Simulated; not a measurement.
# C4K2Cu2, PBE with spin-orbit coupling: a self-consistent calculation at fixed positions

Program: an electronic-structure code (development build), plane waves with its own PAW datasets. The cell is strained, with displaced atoms. It was generated, and needn't be a real material.

## Input

Lengths are in Å, energies in eV and positions fractional. Keys for the starting density, mixing and convergence are left out.

```yaml
crystal:
  lattice:
    - [4.643969, 0.037359, -0.150634]
    - [0.037359, 4.859218, -0.083586]
    - [-0.23341, -0.129518, 7.219024]
  atoms:
    - { symbol: C, position: [0.124157, 0.496659, 0.498552] }
    - { symbol: C, position: [0.501157, 0.117103, 0.996919] }
    - { symbol: C, position: [0.877377, 0.503547, 0.501148] }
    - { symbol: C, position: [0.495123, 0.870002, 0.998868] }
    - { symbol: K, position: [0.004013, 0.003218, 0.249188] }
    - { symbol: K, position: [0.001709, 0.000245, 0.750472] }
    - { symbol: Cu, position: [0.493235, 0.50116, 0.006515], spin: 1, spin_axis: [-0.03231, -0.01793, 0.99932] }
    - { symbol: Cu, position: [0.503651, 0.502188, 0.49726], spin: 1, spin_axis: [-0.03231, -0.01793, 0.99932] }
kpoints:
  mp_grid: { grid: [4, 4, 3], shift: [0.0, 0.5, 0.5] }
magnetization:
  noncollinear: true
  spin_orbit: true
scf:
  occupations: { method: fermi_dirac }
hamiltonian:
  pseudopotentials: { kind: paw_fr }
  xc: pbe
total_charge: -1
basis:
  ecutwfc: 420
```

## Result

- Free energy: -17321.3379 eV per cell, -2165.1672 eV per atom (its zero depends on the PAW datasets)
- Energy extrapolated to zero smearing: -17321.3030 eV per cell
- Valence electrons: 73
- k-points at the start of the run: 48
- Spin: spinor wavefunctions, with every site's spin moment under 0.01 μB

Electrons near each atom are the smooth valence density's integral over a sphere (radii in Å: C 1.06, K 1.40, Cu 1.40). The spheres may overlap, only waves up to 11 Å⁻¹ are summed, and the values aren't ionic charges.

| Atom | Electrons |
|---|---|
| C 1 | 4.74 |
| C 2 | 4.50 |
| C 3 | 4.78 |
| C 4 | 4.55 |
| K 5 | 7.88 |
| K 6 | 7.88 |
| Cu 7 | 19.09 |
| Cu 8 | 19.39 |

Long-wave Fourier components of the smooth valence density, as its integral over the cell times exp(-iG·r), in electrons:

| h k l | d, Å | Re | Im |
|---|---|---|---|
| 0 0 1 | 7.205 | 0.08 | -0.96 |
| 0 1 0 | 4.857 | -22.3 | 0.41 |
| 1 0 0 | 4.636 | -22.1 | -0.67 |
| 0 1 -1 | 4.093 | 10.7 | -0.94 |
| 1 0 -1 | 4.018 | -10.2 | -1.97 |
| 0 1 1 | 3.964 | 10.3 | 1.07 |
| 1 0 1 | 3.789 | -10.1 | -0.25 |
| 0 0 2 | 3.602 | 30.9 | -0.60 |
| 1 1 0 | 3.377 | 34.0 | -0.52 |
| 1 -1 0 | 3.330 | 33.8 | 0.66 |
| 1 1 -1 | 3.145 | 0.36 | 1.75 |
| 1 -1 -1 | 3.049 | -0.21 | 1.84 |
| 1 -1 1 | 2.997 | 0.00 | 0.06 |
| 1 1 1 | 2.978 | 0.05 | -0.03 |

This state isn't known to be the ground state.
